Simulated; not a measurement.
# CsZn4As3, a composed functional: a self-consistent calculation at fixed positions

Program: an electronic-structure code (development build), plane waves with its own PAW datasets. The cell is a known structure type with other elements put in, then strained and with its atoms displaced. It was generated, and needn't be a real material.

## Input

Lengths are in Å, energies in eV and positions fractional. Keys for the starting density, mixing and convergence are left out.

```yaml
crystal:
  lattice:
    - [4.154119, -0.061194, 0.045026]
    - [-0.061194, 4.211645, -0.017079]
    - [0.111772, -0.042397, 10.316873]
  atoms:
    - { symbol: Cs, position: [0.025499, 0.991697, 0.501704] }
    - { symbol: Zn, position: [0.985312, 0.501396, 0.157455] }
    - { symbol: Zn, position: [0.522244, 0.016366, 0.152401] }
    - { symbol: Zn, position: [0.009531, 0.469595, 0.834583] }
    - { symbol: Zn, position: [0.495991, 0.993474, 0.837036] }
    - { symbol: As, position: [0.528635, 0.508119, 0.296579] }
    - { symbol: As, position: [0.476473, 0.531085, 0.712465] }
    - { symbol: As, position: [0.000315, 0.004734, 0.002641] }
kpoints:
  mp_grid: { grid: [3, 3, 1], shift: [0, 0, 0] }
magnetization:
  spin_polarized: false
scf:
  occupations: { method: fermi_dirac }
hamiltonian:
  pseudopotentials: { kind: paw }
  xc:
    exchange: pbe
    correlation: pbe
    exx: { coeff: 0.371, omega: 0.196 }
basis:
  ecutwfc: 420
```

## Result

The hybrid ran on the mesh above. Its free energy and density were then corrected to a 4×4×2 mesh, by adding the change that a PBE run showed between the two meshes.

- Free energy: -33530.4631 eV per cell, -4191.3079 eV per atom (its zero depends on the PAW datasets)
- Valence electrons: 102
- k-points at the start of the run: 5
- Spin: not polarised

Electrons near each atom are the smooth valence density's integral over a sphere (radii in Å: Cs 1.40, Zn 1.40, As 1.40). The spheres may overlap, only waves up to 11 Å⁻¹ are summed, and the values aren't ionic charges.

| Atom | Electrons |
|---|---|
| Cs 1 | 6.71 |
| Zn 2 | 11.27 |
| Zn 3 | 11.24 |
| Zn 4 | 11.29 |
| Zn 5 | 11.28 |
| As 6 | 14.20 |
| As 7 | 14.29 |
| As 8 | 14.31 |

Long-wave Fourier components of the smooth valence density, as its integral over the cell times exp(-iG·r), in electrons:

| h k l | d, Å | Re | Im |
|---|---|---|---|
| 0 0 1 | 10.315 | 23.6 | 0.74 |
| 0 0 2 | 5.157 | -21.0 | -0.28 |
| 0 1 0 | 4.210 | -6.99 | 0.51 |
| 1 0 0 | 4.152 | -7.03 | 1.01 |
| 0 1 -1 | 3.909 | 14.9 | -2.69 |
| 0 1 1 | 3.888 | 12.5 | -2.36 |
| 1 0 1 | 3.881 | 19.1 | 0.80 |
| 1 0 -1 | 3.823 | 6.69 | 1.84 |
| 0 0 3 | 3.438 | -12.8 | -4.82 |
| 0 1 -2 | 3.274 | 32.2 | -0.08 |
| 1 0 2 | 3.269 | 32.3 | -2.54 |
| 0 1 2 | 3.249 | 33.9 | -2.96 |
| 1 0 -2 | 3.201 | 30.2 | 0.26 |
| 1 -1 0 | 3.000 | -0.77 | 3.49 |

This state isn't known to be the ground state.
